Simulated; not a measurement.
# Nb2P2S2In2Te2, PBEsol: a self-consistent calculation at fixed positions

Program: an electronic-structure code (development build), plane waves with its own PAW datasets. The cell is a stack of two films. It was generated, and needn't be a real material.

## Input

Lengths are in Å, energies in eV and positions fractional. Keys for the starting density, mixing and convergence are left out.

```yaml
crystal:
  lattice:
    - [3.516584, -0.053936, 0.116297]
    - [0.063785, -4.200496, 0.075216]
    - [0.446449, -0.24416, 14.32007]
  atoms:
    - { symbol: Nb, position: [0.100632, 0.589672, 0.069758] }
    - { symbol: Nb, position: [0.617112, 0.033957, 0.309361] }
    - { symbol: P, position: [0.05813, 0.801237, 0.425588] }
    - { symbol: P, position: [0.089959, 0.233312, 0.426507] }
    - { symbol: S, position: [0.004988, 0.088396, 0.15535] }
    - { symbol: S, position: [0.624182, 0.53179, 0.213827] }
    - { symbol: In, position: [0.012859, 0.15052, 0.581257] }
    - { symbol: In, position: [0.105588, 0.103435, 0.824238] }
    - { symbol: Te, position: [0.604602, 0.666248, 0.702264] }
    - { symbol: Te, position: [0.57874, 0.646348, 0.938237] }
kpoints:
  mp_grid: { grid: [5, 4, 2], shift: [0.5, 0.5, 0.5] }
magnetization:
  spin_polarized: false
scf:
  occupations: { method: fermi_dirac }
  lower_state_search: "off"
hamiltonian:
  pseudopotentials: { kind: paw }
  xc: pbesol
basis:
  ecutwfc: 420
```

## Result

- Free energy: -37093.3289 eV per cell, -3709.3329 eV per atom (its zero depends on the PAW datasets)
- Energy extrapolated to zero smearing: -37093.2229 eV per cell
- Valence electrons: 106
- k-points at the start of the run: 20
- Spin: not polarised

Electrons near each atom are the smooth valence density's integral over a sphere (radii in Å: Nb 1.40, P 1.39, S 1.32, In 1.40, Te 1.40). The spheres may overlap, only waves up to 11 Å⁻¹ are summed, and the values aren't ionic charges.

| Atom | Electrons |
|---|---|
| Nb 1 | 11.54 |
| Nb 2 | 11.45 |
| P 3 | 5.30 |
| P 4 | 5.53 |
| S 5 | 5.53 |
| S 6 | 5.49 |
| In 7 | 11.63 |
| In 8 | 11.42 |
| Te 9 | 14.08 |
| Te 10 | 14.39 |

Long-wave Fourier components of the smooth valence density, as its integral over the cell times exp(-iG·r), in electrons:

| h k l | d, Å | Re | Im |
|---|---|---|---|
| 0 0 1 | 14.291 | 7.26 | 6.42 |
| 0 0 2 | 7.146 | -5.14 | -0.01 |
| 0 0 3 | 4.764 | 7.70 | 2.75 |
| 0 1 0 | 4.197 | 1.92 | 7.77 |
| 0 1 1 | 4.064 | -21.3 | 10.4 |
| 0 1 -1 | 3.991 | -11.1 | 17.0 |
| 0 1 2 | 3.673 | -8.69 | 12.0 |
| 0 0 4 | 3.573 | -4.93 | -1.39 |
| 0 1 -2 | 3.567 | -9.90 | -8.02 |
| 1 0 0 | 3.510 | 3.17 | 6.30 |
| 1 0 1 | 3.460 | -4.06 | -3.75 |
| 1 0 -1 | 3.360 | -5.99 | -1.81 |
| 1 0 2 | 3.233 | 10.5 | -18.8 |
| 0 1 3 | 3.203 | -1.46 | 22.1 |

This state isn't known to be the ground state.
